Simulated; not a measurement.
# Sb2Mg2Cu2, LDA with spin-orbit coupling: a self-consistent calculation at fixed positions

Program: an electronic-structure code (development build), plane waves with its own PAW datasets. The cell is strained, with displaced atoms. It was generated, and needn't be a real material.

## Input

Lengths are in Å, energies in eV and positions fractional. Keys for the starting density, mixing and convergence are left out.

```yaml
crystal:
  lattice:
    - [-3.123479, 0.025136, 3.076925]
    - [3.091942, -0.000304, 3.045388]
    - [-0.02544, 6.226713, 0.024832]
  atoms:
    - { symbol: Sb, position: [0.066812, 0.981781, 0.0126] }
    - { symbol: Sb, position: [0.504442, 0.478347, 0.534327] }
    - { symbol: Mg, position: [0.017163, 0.94359, 0.502982] }
    - { symbol: Mg, position: [0.505434, 0.476894, 0.994583] }
    - { symbol: Cu, position: [0.968954, 0.594198, 0.223924], spin: 1, spin_axis: [-0.00409, 0.99998, 0.00399] }
    - { symbol: Cu, position: [0.476197, 0.044779, 0.777018], spin: 1, spin_axis: [-0.00409, 0.99998, 0.00399] }
kpoints:
  mp_grid: { grid: [4, 4, 3], shift: [0.5, 0.0, 0.5] }
magnetization:
  noncollinear: true
  spin_orbit: true
scf:
  occupations: { method: gaussian, width: 0.2673 }
hamiltonian:
  pseudopotentials: { kind: paw_fr }
  xc: lda
basis:
  ecutwfc: 420
```

## Result

- Free energy: -29591.4789 eV per cell, -4931.9132 eV per atom (its zero depends on the PAW datasets)
- Energy extrapolated to zero smearing: -29591.4568 eV per cell
- Valence electrons: 88
- k-points at the start of the run: 48
- Spin: spinor wavefunctions, with every site's spin moment under 0.01 μB

Electrons near each atom are the smooth valence density's integral over a sphere (radii in Å: Sb 1.40, Mg 1.40, Cu 1.40). The spheres may overlap, only waves up to 11 Å⁻¹ are summed, and the values aren't ionic charges.

| Atom | Electrons |
|---|---|
| Sb 1 | 13.51 |
| Sb 2 | 13.26 |
| Mg 3 | 9.00 |
| Mg 4 | 9.14 |
| Cu 5 | 18.94 |
| Cu 6 | 18.98 |

Long-wave Fourier components of the smooth valence density, as the integral over the cell of the density times exp(-iG·r), in electrons:

| h k l | d, Å | Re | Im |
|---|---|---|---|
| 0 0 1 | 6.226 | 6.15 | 2.21 |
| 1 0 0 | 4.384 | -1.19 | -4.20 |
| 0 1 0 | 4.339 | 1.75 | 6.07 |
| 1 0 1 | 3.604 | 8.89 | -36.7 |
| 1 0 -1 | 3.565 | -1.02 | 30.2 |
| 0 1 -1 | 3.560 | -7.64 | -25.1 |
| 0 1 1 | 3.560 | 19.0 | 23.9 |
| 0 0 2 | 3.113 | 3.74 | -4.85 |
| 1 -1 0 | 3.107 | 6.53 | -27.4 |
| 1 1 0 | 3.061 | 3.47 | 8.47 |
| 1 -1 1 | 2.789 | -8.01 | -4.97 |
| 1 -1 -1 | 2.772 | -0.06 | -2.42 |
| 1 1 1 | 2.756 | -1.31 | -2.51 |
| 1 1 -1 | 2.738 | -7.56 | -3.57 |

This state isn't known to be the ground state.
